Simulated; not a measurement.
# TmRh, r2SCAN +U with spin-orbit coupling: a self-consistent calculation at fixed positions

Program: an electronic-structure code (development build), plane waves with its own PAW datasets. The cell is a known structure type with other elements put in, at an estimated volume. It was generated, and needn't be a real material.

## Input

Lengths are in Å, energies in eV and positions fractional. Keys for the starting density, mixing and convergence are left out.

```yaml
crystal:
  lattice:
    - [3.318459, 0.0, 0.0]
    - [0.0, 3.318459, 0.0]
    - [0.0, 0.0, 3.318459]
  atoms:
    - { symbol: Tm, position: [0.5, 0.5, 0.5], spin: 2, spin_axis: [0.0, 0.0, 1.0] }
    - { symbol: Rh, position: [0.0, 0.0, 0.0], spin: 1, spin_axis: [0.0, 0.0, 1.0] }
kpoints:
  mp_grid: { grid: [5, 5, 5], shift: [0.5, 0.5, 0.5] }
magnetization:
  noncollinear: true
  spin_orbit: true
scf:
  occupations: { method: gaussian, width: 0.1234 }
hamiltonian:
  pseudopotentials: { kind: paw_fr }
  xc: r2scan
  hubbard:
    projectors: all-electron-ortho-atomic
    sites:
      - { species: Rh, l: d, u: 1.48, j: 0.7 }
      - { species: Tm, l: f, u: 8.09, j: 0.44 }
basis:
  ecutwfc: 500
```

## Result

- Free energy: -19309.3019 eV per cell, -9654.6510 eV per atom (its zero depends on the PAW datasets)
- Energy extrapolated to zero smearing: -19309.2953 eV per cell
- Valence electrons: 40
- k-points at the start of the run: 125 (the crystal's symmetry wasn't imposed)
- Spin: spinor wavefunctions
- Total spin moment of the cell: about (0.0, 0.0, 1.9) μB

Electrons near each atom are the smooth valence density's integral over a sphere (radii in Å: Tm 1.40, Rh 1.40). The spheres may overlap, only waves up to 11 Å⁻¹ are summed, and the values aren't ionic charges. The spin moments are the program's own, under a smooth weight round each atom that overlaps its neighbours', so an atom can show some of a neighbour's spin and they needn't add up to the total.

| Atom | Electrons | Spin moment (x, y, z), μB |
|---|---|---|
| Tm 1 | 20.86 | 0.00, 0.00, 1.96 |
| Rh 2 | 16.30 | 0.00, 0.00, -0.24 |

Eigenvalues of the Hubbard occupation matrices (spin and orbital together):

- Tm 1 4f: 0.00 0.00 1.00 1.00 1.00 1.00 1.00 1.00 1.00 1.00 1.00 1.00 1.00 1.00
- Rh 2 4d: 0.67 0.68 0.82 0.82 0.89 0.89 0.91 0.91 0.91 0.91

Long-wave Fourier components of the smooth valence density, as its integral over the cell times exp(-iG·r), in electrons:

| h k l | d, Å | Re | Im |
|---|---|---|---|
| 0 0 1 | 3.318 | -4.82 | 0.00 |
| 0 1 0 | 3.318 | -4.82 | 0.00 |
| 1 0 0 | 3.318 | -4.82 | 0.00 |
| 0 1 1 | 2.346 | 21.5 | 0.00 |
| 0 1 -1 | 2.346 | 21.5 | 0.00 |
| 1 0 1 | 2.346 | 21.5 | 0.00 |
| 1 0 -1 | 2.346 | 21.5 | 0.00 |
| 1 1 0 | 2.346 | 21.4 | 0.00 |
| 1 -1 0 | 2.346 | 21.4 | 0.00 |
| 1 1 1 | 1.916 | -4.81 | 0.00 |
| 1 1 -1 | 1.916 | -4.81 | 0.00 |
| 1 -1 1 | 1.916 | -4.80 | 0.00 |
| 1 -1 -1 | 1.916 | -4.80 | 0.00 |
| 0 0 2 | 1.659 | 13.9 | 0.00 |

This state isn't known to be the ground state. An open f shell has many self-consistent states, and a run often ends in a higher one.
